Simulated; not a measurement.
# Os2Ga2La, r2SCAN: a self-consistent calculation at fixed positions

Program: an electronic-structure code (development build), plane waves with its own PAW datasets. The cell is a known structure type with other elements put in, at an estimated volume. It was generated, and needn't be a real material.

## Input

Lengths are in Å, energies in eV and positions fractional. Keys for the starting density, mixing and convergence are left out.

```yaml
crystal:
  lattice:
    - [0.0, 4.236237, 0.0]
    - [4.236237, 0.0, 0.0]
    - [2.118119, 2.118119, -5.074457]
  atoms:
    - { symbol: Os, position: [0.75, 0.25, 0.5] }
    - { symbol: Os, position: [0.25, 0.75, 0.5] }
    - { symbol: Ga, position: [0.375, 0.375, 0.25] }
    - { symbol: Ga, position: [0.625, 0.625, 0.75] }
    - { symbol: La, position: [0.0, 0.0, 0.0] }
kpoints:
  mp_grid: { grid: [5, 5, 4], shift: [0.5, 0.5, 0.0] }
magnetization:
  spin_polarized: false
scf:
  occupations: { method: fermi_dirac }
  lower_state_search: "off"
hamiltonian:
  pseudopotentials: { kind: paw }
  xc: r2scan
basis:
  ecutwfc: 500
```

## Result

- Free energy: -36641.6431 eV per cell, -7328.3286 eV per atom (its zero depends on the PAW datasets)
- Energy extrapolated to zero smearing: -36641.5797 eV per cell
- Valence electrons: 69
- k-points at the start of the run: 33
- Spin: not polarised

Electrons near each atom are the smooth valence density's integral over a sphere (radii in Å: Os 1.40, Ga 1.40, La 1.40). The spheres may overlap, only waves up to 11 Å⁻¹ are summed, and the values aren't ionic charges.

| Atom | Electrons |
|---|---|
| Os 1 | 14.97 |
| Os 2 | 14.97 |
| Ga 3 | 12.79 |
| Ga 4 | 12.79 |
| La 5 | 8.26 |

Long-wave Fourier components of the smooth valence density, as its integral over the cell times exp(-iG·r), in electrons:

| h k l | d, Å | Re | Im |
|---|---|---|---|
| 0 0 1 | 5.074 | -18.7 | 0.00 |
| 0 1 0 | 3.909 | -8.82 | 0.00 |
| 0 1 1 | 3.909 | -8.82 | 0.00 |
| 1 0 0 | 3.909 | -8.82 | 0.00 |
| 1 0 1 | 3.909 | -8.82 | 0.00 |
| 1 1 1 | 2.995 | 4.02 | 0.00 |
| 1 -1 0 | 2.995 | 4.01 | 0.00 |
| 0 1 2 | 2.643 | 15.1 | 0.00 |
| 0 1 -1 | 2.643 | 15.1 | 0.00 |
| 1 0 2 | 2.643 | 15.1 | 0.00 |
| 1 0 -1 | 2.643 | 15.1 | 0.00 |
| 1 1 0 | 2.580 | 18.2 | 0.00 |
| 1 1 2 | 2.580 | 18.2 | 0.00 |
| 1 -1 1 | 2.580 | 18.2 | 0.00 |

This state isn't known to be the ground state.
